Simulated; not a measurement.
# Co5Nd, PBE: a self-consistent calculation at fixed positions

Program: an electronic-structure code (development build), plane waves with its own PAW datasets. The cell matches entry 1524252 of the Crystallography Open Database, at 1.010 times its volume per atom.

## Input

Lengths are in Å, energies in eV and positions fractional. Keys for the starting density, mixing and convergence are left out.

```yaml
crystal:
  lattice:
    - [5.02750304, 0.0, 0.0]
    - [-2.51375152, 4.35394809, 0.0]
    - [0.0, 0.0, 3.97383474]
  atoms:
    - { symbol: Co, position: [0.3333, 0.6667, 0.0] }
    - { symbol: Co, position: [0.6666, 0.3333, 0.0] }
    - { symbol: Co, position: [0.5, 0.0, 0.5] }
    - { symbol: Co, position: [0.5, 0.5, 0.5] }
    - { symbol: Co, position: [0.0, 0.5, 0.5] }
    - { symbol: Nd, position: [0.0, 0.0, 0.0] }
kpoints:
  mp_grid: { grid: [4, 4, 5], shift: [0.0, 0.0, 0.5] }
magnetization:
  spin_polarized: true
scf:
  occupations: { method: fermi_dirac }
hamiltonian:
  pseudopotentials: { kind: paw }
  xc: pbe
basis:
  ecutwfc: 420
```

## Result

- Free energy: -32962.3100 eV per cell, -5493.7183 eV per atom (its zero depends on the PAW datasets)
- Energy extrapolated to zero smearing: -32962.1224 eV per cell
- Valence electrons: 99
- k-points at the start of the run: 21
- Spin: collinear
- Total spin moment of the cell: about 4.1 μB

Electrons near each atom are the smooth valence density's integral over a sphere (radii in Å: Co 1.39, Nd 1.40). The spheres may overlap, only waves up to 11 Å⁻¹ are summed, and the values aren't ionic charges. The spin moments are the program's own, from other spheres that don't overlap.

| Atom | Electrons | Spin moment, μB |
|---|---|---|
| Co 1 | 16.82 | 1.65 |
| Co 2 | 16.82 | 1.65 |
| Co 3 | 16.87 | 1.62 |
| Co 4 | 16.87 | 1.62 |
| Co 5 | 16.87 | 1.62 |
| Nd 6 | 11.61 | -3.27 |

Long-wave Fourier components of the smooth valence density, as its integral over the cell times exp(-iG·r), in electrons:

| h k l | d, Å | Re | Im |
|---|---|---|---|
| 0 1 0 | 4.354 | -19.7 | 0.00 |
| 1 0 0 | 4.354 | -19.7 | 0.00 |
| 1 -1 0 | 4.354 | -19.7 | 0.00 |
| 0 0 1 | 3.974 | -5.35 | 0.00 |
| 0 1 1 | 2.935 | 6.40 | 0.00 |
| 0 1 -1 | 2.935 | 6.40 | 0.00 |
| 1 0 1 | 2.935 | 6.39 | 0.00 |
| 1 0 -1 | 2.935 | 6.39 | 0.00 |
| 1 -1 1 | 2.935 | 6.39 | 0.00 |
| 1 -1 -1 | 2.935 | 6.39 | 0.00 |
| 1 1 0 | 2.514 | 16.3 | 0.01 |
| 1 -2 0 | 2.514 | 16.3 | 0.01 |
| 2 -1 0 | 2.514 | 16.3 | 0.01 |
| 0 2 0 | 2.177 | 24.2 | 0.00 |

This state isn't known to be the ground state. An open f shell has many self-consistent states, and a run often ends in a higher one.
